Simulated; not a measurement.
# IrO6Ga2Sr, PBE0: a self-consistent calculation at fixed positions

Program: an electronic-structure code (development build), plane waves with its own PAW datasets. The cell is a known structure type with other elements put in, at an estimated volume. It was generated, and needn't be a real material.

## Input

Lengths are in Å, energies in eV and positions fractional. Keys for the starting density, mixing and convergence are left out.

```yaml
crystal:
  lattice:
    - [5.531311, 0.0, 0.0]
    - [2.725426, 4.81326, 0.0]
    - [2.725426, 1.588785, 4.543479]
  atoms:
    - { symbol: Ir, position: [0.5, 0.5, 0.5] }
    - { symbol: O, position: [0.7222, 0.7222, 0.2747] }
    - { symbol: O, position: [0.2747, 0.7222, 0.7222] }
    - { symbol: O, position: [0.7222, 0.2747, 0.7222] }
    - { symbol: O, position: [0.2778, 0.2778, 0.7253] }
    - { symbol: O, position: [0.2778, 0.7253, 0.2778] }
    - { symbol: O, position: [0.7253, 0.2778, 0.2778] }
    - { symbol: Ga, position: [0.2505, 0.2505, 0.2505] }
    - { symbol: Ga, position: [0.7495, 0.7495, 0.7495] }
    - { symbol: Sr, position: [0.0, 0.0, 0.0] }
kpoints:
  mp_grid: { grid: [2, 2, 2], shift: [0, 0, 0] }
magnetization:
  spin_polarized: false
scf:
  occupations: { method: gaussian, width: 0.0119 }
hamiltonian:
  pseudopotentials: { kind: paw }
  xc: pbe0
basis:
  ecutwfc: 420
```

## Result

The hybrid ran on the mesh above. Its free energy and density were then corrected to a 4×4×4 mesh, by adding the change that a PBE run showed between the two meshes.

- Free energy: -26440.6927 eV per cell, -2644.0693 eV per atom (its zero depends on the PAW datasets)
- Valence electrons: 89
- k-points at the start of the run: 4
- Spin: not polarised

Electrons near each atom are the smooth valence density's integral over a sphere (radii in Å: Ir 1.40, O 0.95, Ga 1.40, Sr 1.40). The spheres may overlap, only waves up to 11 Å⁻¹ are summed, and the values aren't ionic charges.

| Atom | Electrons |
|---|---|
| Ir 1 | 19.26 |
| O 2 | 5.88 |
| O 3 | 5.88 |
| O 4 | 5.88 |
| O 5 | 5.88 |
| O 6 | 5.88 |
| O 7 | 5.88 |
| Ga 8 | 11.45 |
| Ga 9 | 11.45 |
| Sr 10 | 8.72 |

Long-wave Fourier components of the smooth valence density, as its integral over the cell times exp(-iG·r), in electrons:

| h k l | d, Å | Re | Im |
|---|---|---|---|
| 0 0 1 | 4.543 | -11.3 | 0.00 |
| 0 1 0 | 4.543 | -11.3 | 0.00 |
| 1 0 0 | 4.543 | -11.3 | 0.00 |
| 1 1 1 | 4.500 | -11.8 | 0.00 |
| 0 1 1 | 3.925 | 8.52 | 0.00 |
| 1 0 1 | 3.925 | 8.52 | 0.00 |
| 1 1 0 | 3.925 | 8.52 | 0.00 |
| 0 1 -1 | 2.786 | 22.8 | 0.00 |
| 1 0 -1 | 2.786 | 22.8 | 0.00 |
| 1 -1 0 | 2.786 | 22.8 | 0.00 |
| 1 1 2 | 2.765 | 22.9 | 0.00 |
| 1 2 1 | 2.765 | 22.9 | 0.00 |
| 2 1 1 | 2.765 | 22.9 | 0.00 |
| 1 1 -1 | 2.375 | -2.69 | 0.00 |

This state isn't known to be the ground state.
